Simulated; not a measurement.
# ZrBi, PBE with spin-orbit coupling: a self-consistent calculation at fixed positions

Program: an electronic-structure code (development build), plane waves with its own PAW datasets. The cell is a known structure type with other elements put in, at an estimated volume, with no exact symmetry. It was generated, and needn't be a real material.

## Input

Lengths are in Å, energies in eV and positions fractional. Keys for the starting density, mixing and convergence are left out.

```yaml
crystal:
  lattice:
    - [-0.04418489, 2.93574259, 2.92879375]
    - [3.0446013, -0.05534291, 2.93995278]
    - [2.99872831, 2.90102863, -0.00946992]
  atoms:
    - { symbol: Zr, position: [0.02433, 0.995377, 0.03509] }
    - { symbol: Bi, position: [0.500575, 0.449444, 0.547777] }
kpoints:
  mp_grid: { grid: [5, 5, 5], shift: [0.0, 0.5, 0.5] }
magnetization:
  noncollinear: true
  spin_orbit: true
scf:
  occupations: { method: fermi_dirac, width: 0.0146 }
hamiltonian:
  pseudopotentials: { kind: paw_fr }
  xc: pbe
basis:
  ecutwfc: 420
```

## Result

- Free energy: -16623.1505 eV per cell, -8311.5753 eV per atom (its zero depends on the PAW datasets)
- Energy extrapolated to zero smearing: -16623.1500 eV per cell
- Valence electrons: 27
- k-points at the start of the run: 63
- Spin: spinor wavefunctions, with every site's spin moment under 0.01 μB

Electrons near each atom are the smooth valence density's integral over a sphere (radii in Å: Zr 1.40, Bi 1.40). The spheres may overlap, only waves up to 11 Å⁻¹ are summed, and the values aren't ionic charges.

| Atom | Electrons |
|---|---|
| Zr 1 | 10.00 |
| Bi 2 | 13.19 |

Long-wave Fourier components of the smooth valence density, as its integral over the cell times exp(-iG·r), in electrons:

| h k l | d, Å | Re | Im |
|---|---|---|---|
| 0 1 0 | 3.478 | -1.86 | -2.69 |
| 1 0 0 | 3.460 | -2.40 | -1.02 |
| 0 0 1 | 3.409 | -2.05 | 1.20 |
| 1 1 1 | 3.394 | -2.68 | -2.41 |
| 0 1 1 | 3.043 | 13.9 | -1.01 |
| 1 0 1 | 2.945 | 12.7 | -4.40 |
| 1 1 0 | 2.939 | 13.0 | 1.65 |
| 1 -1 0 | 2.149 | 8.28 | -2.22 |
| 1 2 1 | 2.114 | 7.92 | 0.48 |
| 1 0 -1 | 2.114 | 8.11 | 1.65 |
| 0 1 -1 | 2.088 | 7.15 | 3.57 |
| 1 1 2 | 2.085 | 7.43 | -3.18 |
| 2 1 1 | 2.073 | 7.62 | -1.56 |
| 0 2 1 | 1.840 | -0.75 | -1.64 |

This state isn't known to be the ground state.
